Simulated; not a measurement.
# Au4Gd4Ge4, PBE: a self-consistent calculation at fixed positions

Program: an electronic-structure code (development build), plane waves with its own PAW datasets. The cell is a slab in vacuum. It was generated, and needn't be a real material.

## Input

Lengths are in Å, energies in eV and positions fractional. Keys for the starting density, mixing and convergence are left out.

```yaml
crystal:
  lattice:
    - [4.581693, 0.0, 0.0]
    - [-2.092949, 7.535354, 0.0]
    - [0.0, 0.0, 15.742791]
  atoms:
    - { symbol: Au, position: [0.214978, 0.483495, 0.039282] }
    - { symbol: Au, position: [0.86569, 0.922713, 0.16939] }
    - { symbol: Au, position: [0.561344, 0.415678, 0.298806] }
    - { symbol: Au, position: [0.352317, 0.824347, 0.421235] }
    - { symbol: Gd, position: [0.333208, 0.828829, 0.088042] }
    - { symbol: Gd, position: [0.040547, 0.330227, 0.201193] }
    - { symbol: Gd, position: [0.753326, 0.744248, 0.32885] }
    - { symbol: Gd, position: [0.490189, 0.200944, 0.462396] }
    - { symbol: Ge, position: [0.921724, 0.101435, 0.023586] }
    - { symbol: Ge, position: [0.595494, 0.544021, 0.153623] }
    - { symbol: Ge, position: [0.42074, 0.013383, 0.267187] }
    - { symbol: Ge, position: [0.042744, 0.430669, 0.379908] }
kpoints:
  mp_grid: { grid: [4, 3, 1], shift: [0.5, 0.0, 0.0] }
magnetization:
  spin_polarized: false
scf:
  occupations: { method: fermi_dirac }
  lower_state_search: "off"
hamiltonian:
  pseudopotentials: { kind: paw }
  xc: pbe
basis:
  ecutwfc: 420
```

## Result

- Free energy: -107078.7315 eV per cell, -8923.2276 eV per atom (its zero depends on the PAW datasets)
- Energy extrapolated to zero smearing: -107076.9887 eV per cell
- Valence electrons: 204
- k-points at the start of the run: 6
- Spin: not polarised

Electrons near each atom are the smooth valence density's integral over a sphere (radii in Å: Au 1.40, Gd 1.40, Ge 1.40). The spheres may overlap, only waves up to 11 Å⁻¹ are summed, and the values aren't ionic charges.

| Atom | Electrons |
|---|---|
| Au 1 | 17.89 |
| Au 2 | 18.04 |
| Au 3 | 18.24 |
| Au 4 | 17.92 |
| Gd 5 | 16.00 |
| Gd 6 | 15.98 |
| Gd 7 | 16.12 |
| Gd 8 | 15.80 |
| Ge 9 | 12.61 |
| Ge 10 | 13.12 |
| Ge 11 | 12.77 |
| Ge 12 | 12.94 |

Long-wave Fourier components of the smooth valence density, as its integral over the cell times exp(-iG·r), in electrons:

| h k l | d, Å | Re | Im |
|---|---|---|---|
| 0 0 1 | 15.743 | 9.94 | -130 |
| 0 0 2 | 7.871 | -3.17 | -1.34 |
| 0 1 0 | 7.535 | -5.94 | 3.29 |
| 0 1 1 | 6.797 | 5.47 | 12.2 |
| 0 1 -1 | 6.797 | -8.46 | -3.64 |
| 0 1 2 | 5.443 | 10.9 | -9.80 |
| 0 1 -2 | 5.443 | 4.62 | 4.84 |
| 0 0 3 | 5.248 | 8.48 | -36.5 |
| 1 0 0 | 4.415 | -14.8 | -8.80 |
| 1 -1 0 | 4.351 | -2.65 | 18.5 |
| 0 1 3 | 4.306 | 2.79 | 4.19 |
| 0 1 -3 | 4.306 | -38.4 | 2.63 |
| 1 0 1 | 4.251 | 34.9 | 6.36 |
| 1 0 -1 | 4.251 | 21.7 | -15.0 |

This state isn't known to be the ground state.
